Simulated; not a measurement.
# Se8P2Ag5Hg, r2SCAN: a self-consistent calculation at fixed positions

Program: an electronic-structure code (development build), plane waves with its own PAW datasets. The cell is a crystal's, with a point defect. It was generated, and needn't be a real material.

## Input

Lengths are in Å, energies in eV and positions fractional. Keys for the starting density, mixing and convergence are left out.

```yaml
crystal:
  lattice:
    - [7.661635, 0.039892, 0.060035]
    - [0.034553, 6.945568, -0.100936]
    - [0.049807, -0.096677, 6.527534]
  atoms:
    - { symbol: Se, position: [0.51203, 0.358919, 0.114427] }
    - { symbol: Se, position: [0.984569, 0.676652, 0.646148] }
    - { symbol: Se, position: [0.256837, 0.116484, 0.636402] }
    - { symbol: Se, position: [0.244976, 0.850762, 0.150557] }
    - { symbol: Se, position: [0.740041, 0.124922, 0.614743] }
    - { symbol: Se, position: [0.754607, 0.877987, 0.145432] }
    - { symbol: P, position: [0.47371, 0.670781, 0.996259] }
    - { symbol: P, position: [0.008564, 0.34122, 0.479689] }
    - { symbol: Ag, position: [0.518199, 0.354868, 0.496713] }
    - { symbol: Ag, position: [0.995482, 0.664835, 0.017207] }
    - { symbol: Se, position: [0.504552, 0.696963, 0.643998] }
    - { symbol: Se, position: [0.015654, 0.296785, 0.162007] }
    - { symbol: Hg, position: [0.255548, 0.177755, 0.969687] }
    - { symbol: Ag, position: [0.260961, 0.820352, 0.477906] }
    - { symbol: Ag, position: [0.737756, 0.149777, 0.001112] }
    - { symbol: Ag, position: [0.742505, 0.811089, 0.459019] }
kpoints:
  mp_grid: { grid: [3, 3, 3], shift: [0.5, 0.5, 0.5] }
magnetization:
  spin_polarized: false
scf:
  occupations: { method: fermi_dirac }
  lower_state_search: "off"
hamiltonian:
  pseudopotentials: { kind: paw }
  xc: r2scan
total_charge: -1
basis:
  ecutwfc: 500
```

## Result

- Free energy: -97172.3889 eV per cell, -6073.2743 eV per atom (its zero depends on the PAW datasets)
- Energy extrapolated to zero smearing: -97172.2877 eV per cell
- Valence electrons: 254
- k-points at the start of the run: 14
- Spin: not polarised

Electrons near each atom are the smooth valence density's integral over a sphere (radii in Å: Se 1.40, P 1.39, Ag 1.40, Hg 1.40). The spheres may overlap, only waves up to 11 Å⁻¹ are summed, and the values aren't ionic charges.

| Atom | Electrons |
|---|---|
| Se 1 | 15.37 |
| Se 2 | 15.24 |
| Se 3 | 15.55 |
| Se 4 | 15.57 |
| Se 5 | 15.23 |
| Se 6 | 15.84 |
| P 7 | 4.51 |
| P 8 | 4.53 |
| Ag 9 | 18.21 |
| Ag 10 | 18.28 |
| Se 11 | 15.45 |
| Se 12 | 15.54 |
| Hg 13 | 19.11 |
| Ag 14 | 18.74 |
| Ag 15 | 18.61 |
| Ag 16 | 18.79 |

Long-wave Fourier components of the smooth valence density, as its integral over the cell times exp(-iG·r), in electrons:

| h k l | d, Å | Re | Im |
|---|---|---|---|
| 1 0 0 | 7.661 | -4.64 | 2.49 |
| 0 1 0 | 6.943 | 24.2 | 6.41 |
| 0 0 1 | 6.525 | -1.48 | -7.68 |
| 1 1 0 | 5.172 | 1.35 | 20.0 |
| 1 -1 0 | 5.118 | 3.07 | -18.6 |
| 1 0 1 | 5.006 | 28.6 | -9.22 |
| 1 0 -1 | 4.929 | 19.6 | 2.36 |
| 0 1 -1 | 4.826 | -0.62 | -29.2 |
| 0 1 1 | 4.686 | 1.64 | -28.0 |
| 1 -1 1 | 4.091 | 1.35 | -0.31 |
| 1 1 -1 | 4.075 | -12.6 | 17.0 |
| 1 1 1 | 4.031 | -8.44 | 3.18 |
| 1 -1 -1 | 3.965 | -13.1 | -0.11 |
| 2 0 0 | 3.830 | -24.8 | -5.71 |

This state isn't known to be the ground state.
